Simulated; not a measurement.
# ICr3Sn, r2SCAN: a self-consistent calculation at fixed positions

Program: an electronic-structure code (development build), plane waves with its own PAW datasets. The cell is a known structure type with other elements put in, then strained and with its atoms displaced. It was generated, and needn't be a real material.

## Input

Lengths are in Å, energies in eV and positions fractional. Keys for the starting density, mixing and convergence are left out.

```yaml
crystal:
  lattice:
    - [4.911991, 0.005666, -0.015092]
    - [0.005666, 4.911341, -0.019289]
    - [-0.015092, -0.019289, 4.920481]
  atoms:
    - { symbol: I, position: [0.003304, 0.992922, 0.99468] }
    - { symbol: Cr, position: [0.988684, 0.49493, 0.496254] }
    - { symbol: Cr, position: [0.500287, 0.993668, 0.499771] }
    - { symbol: Cr, position: [0.510108, 0.515292, 0.002186] }
    - { symbol: Sn, position: [0.494851, 0.488219, 0.500367] }
kpoints:
  mp_grid: { grid: [4, 4, 4], shift: [0.0, 0.5, 0.5] }
magnetization:
  spin_polarized: false
scf:
  occupations: { method: fermi_dirac }
  lower_state_search: "off"
hamiltonian:
  pseudopotentials: { kind: paw }
  xc: r2scan
basis:
  ecutwfc: 500
```

## Result

- Free energy: -23702.6455 eV per cell, -4740.5291 eV per atom (its zero depends on the PAW datasets)
- Energy extrapolated to zero smearing: -23702.4458 eV per cell
- Valence electrons: 73
- k-points at the start of the run: 32
- Spin: not polarised

Electrons near each atom are the smooth valence density's integral over a sphere (radii in Å: I 1.40, Cr 1.40, Sn 1.40). The spheres may overlap, only waves up to 11 Å⁻¹ are summed, and the values aren't ionic charges.

| Atom | Electrons |
|---|---|
| I 1 | 14.93 |
| Cr 2 | 13.03 |
| Cr 3 | 13.04 |
| Cr 4 | 13.02 |
| Sn 5 | 12.99 |

Long-wave Fourier components of the smooth valence density, as its integral over the cell times exp(-iG·r), in electrons:

| h k l | d, Å | Re | Im |
|---|---|---|---|
| 0 0 1 | 4.920 | -9.41 | 0.02 |
| 1 0 0 | 4.912 | -9.40 | 0.98 |
| 0 1 0 | 4.911 | -9.33 | 1.01 |
| 0 1 -1 | 3.490 | 10.4 | 1.36 |
| 1 0 -1 | 3.487 | 10.4 | -0.32 |
| 1 1 0 | 3.477 | 10.3 | -1.84 |
| 1 -1 0 | 3.469 | 10.3 | -0.77 |
| 1 0 1 | 3.466 | 10.4 | 0.23 |
| 0 1 1 | 3.462 | 10.3 | 2.80 |
| 1 1 -1 | 2.853 | 28.7 | -1.21 |
| 1 -1 1 | 2.837 | 28.7 | 0.41 |
| 1 -1 -1 | 2.834 | 28.6 | -0.46 |
| 1 1 1 | 2.826 | 28.4 | -0.32 |
| 0 0 2 | 2.460 | 39.2 | 0.71 |

This state isn't known to be the ground state.
